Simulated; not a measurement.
# Sm2As2Cd2O2, r2SCAN: a self-consistent calculation at fixed positions

Program: an electronic-structure code (development build), plane waves with its own PAW datasets. The cell is a known structure type with other elements put in, then strained and with its atoms displaced. It was generated, and needn't be a real material.

## Input

Lengths are in Å, energies in eV and positions fractional. Keys for the starting density, mixing and convergence are left out.

```yaml
crystal:
  lattice:
    - [4.335556, -0.182323, -0.089105]
    - [-0.182323, 4.180037, 0.040399]
    - [-0.19501, 0.088414, 9.363926]
  atoms:
    - { symbol: Sm, position: [0.254002, 0.233118, 0.120088] }
    - { symbol: Sm, position: [0.754287, 0.743915, 0.876719] }
    - { symbol: As, position: [0.235893, 0.272471, 0.680868] }
    - { symbol: As, position: [0.733834, 0.716922, 0.309515] }
    - { symbol: Cd, position: [0.756227, 0.249119, 0.503898] }
    - { symbol: Cd, position: [0.247313, 0.745417, 0.507833] }
    - { symbol: O, position: [0.759671, 0.237722, 0.011897] }
    - { symbol: O, position: [0.265963, 0.75163, 0.994401] }
kpoints:
  mp_grid: { grid: [4, 4, 2], shift: [0.5, 0.5, 0.5] }
magnetization:
  spin_polarized: false
scf:
  occupations: { method: fermi_dirac }
  lower_state_search: standard
hamiltonian:
  pseudopotentials: { kind: paw }
  xc: r2scan
basis:
  ecutwfc: 500
```

## Result

- Free energy: -43917.5093 eV per cell, -5489.6887 eV per atom (its zero depends on the PAW datasets)
- Energy extrapolated to zero smearing: -43917.2623 eV per cell
- Valence electrons: 114
- k-points at the start of the run: 16
- Spin: not polarised

Electrons near each atom are the smooth valence density's integral over a sphere (radii in Å: Sm 1.40, As 1.40, Cd 1.40, O 0.95). The spheres may overlap, only waves up to 11 Å⁻¹ are summed, and the values aren't ionic charges.

| Atom | Electrons |
|---|---|
| Sm 1 | 13.57 |
| Sm 2 | 13.54 |
| As 3 | 14.14 |
| As 4 | 14.02 |
| Cd 5 | 18.83 |
| Cd 6 | 18.84 |
| O 7 | 5.66 |
| O 8 | 5.66 |

Long-wave Fourier components of the smooth valence density, as its integral over the cell times exp(-iG·r), in electrons:

| h k l | d, Å | Re | Im |
|---|---|---|---|
| 0 0 1 | 9.357 | -16.3 | 1.02 |
| 0 0 2 | 4.678 | 27.9 | -3.90 |
| 1 0 0 | 4.321 | 0.54 | -0.02 |
| 0 1 0 | 4.168 | -3.34 | -0.08 |
| 1 0 -1 | 3.984 | -8.82 | -1.95 |
| 1 0 1 | 3.864 | 6.67 | 2.92 |
| 0 1 1 | 3.831 | 8.51 | 0.29 |
| 0 1 -1 | 3.784 | -2.73 | 0.96 |
| 1 0 -2 | 3.240 | 34.2 | -0.16 |
| 0 1 2 | 3.138 | -30.4 | -2.81 |
| 1 -1 0 | 3.136 | 1.25 | 1.37 |
| 0 0 3 | 3.119 | -10.7 | 3.91 |
| 1 0 2 | 3.112 | -31.6 | -2.28 |
| 0 1 -2 | 3.087 | 35.3 | 0.48 |

This state isn't known to be the ground state.
